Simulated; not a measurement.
# S2Tl4, HSE06: a self-consistent calculation at fixed positions

Program: an electronic-structure code (development build), plane waves with its own PAW datasets. The cell is strained, with displaced atoms. It was generated, and needn't be a real material.

## Input

Lengths are in Å, energies in eV and positions fractional. Keys for the starting density, mixing and convergence are left out.

```yaml
crystal:
  lattice:
    - [6.160512, 0.041628, 0.012152]
    - [-3.044204, 5.355094, -0.029604]
    - [0.015875, -0.035491, 8.198686]
  atoms:
    - { symbol: S, position: [0.342548, 0.656289, 0.24758] }
    - { symbol: S, position: [0.661158, 0.329852, 0.755256] }
    - { symbol: Tl, position: [0.000636, 0.00225, 0.995707] }
    - { symbol: Tl, position: [0.997922, 0.005822, 0.495365] }
    - { symbol: Tl, position: [0.651367, 0.325016, 0.248568] }
    - { symbol: Tl, position: [0.33082, 0.670715, 0.759937] }
kpoints:
  mp_grid: { grid: [2, 2, 2], shift: [0, 0, 0] }
magnetization:
  spin_polarized: false
scf:
  occupations: { method: fermi_dirac }
hamiltonian:
  pseudopotentials: { kind: paw }
  xc: hse06
basis:
  ecutwfc: 420
```

## Result

The hybrid ran on the mesh above. Its free energy and density were then corrected to a 4×4×3 mesh, by adding the change that a PBE run showed between the two meshes.

- Free energy: -47594.1117 eV per cell, -7932.3520 eV per atom (its zero depends on the PAW datasets)
- Valence electrons: 64
- k-points at the start of the run: 8
- Spin: not polarised

Electrons near each atom are the smooth valence density's integral over a sphere (radii in Å: S 1.32, Tl 1.40). The spheres may overlap, only waves up to 11 Å⁻¹ are summed, and the values aren't ionic charges.

| Atom | Electrons |
|---|---|
| S 1 | 5.00 |
| S 2 | 5.00 |
| Tl 3 | 11.06 |
| Tl 4 | 11.06 |
| Tl 5 | 11.08 |
| Tl 6 | 11.08 |

Long-wave Fourier components of the smooth valence density, as its integral over the cell times exp(-iG·r), in electrons:

| h k l | d, Å | Re | Im |
|---|---|---|---|
| 0 0 1 | 8.198 | 1.11 | -0.05 |
| 1 0 0 | 5.376 | 4.12 | -0.45 |
| 0 1 0 | 5.375 | 5.71 | -0.88 |
| 1 -1 0 | 5.314 | 5.79 | 0.42 |
| 0 1 -1 | 4.513 | 8.78 | 0.49 |
| 1 0 -1 | 4.498 | -8.98 | -1.50 |
| 1 0 1 | 4.494 | 8.10 | 0.43 |
| 0 1 1 | 4.477 | -9.60 | 0.67 |
| 1 -1 1 | 4.475 | -8.85 | -1.15 |
| 1 -1 -1 | 4.444 | 7.97 | 1.12 |
| 0 0 2 | 4.099 | -8.01 | 2.10 |
| 0 1 -2 | 3.273 | 25.8 | -0.51 |
| 1 0 -2 | 3.261 | 25.5 | 0.02 |
| 1 0 2 | 3.258 | 26.8 | 0.84 |

This state isn't known to be the ground state.
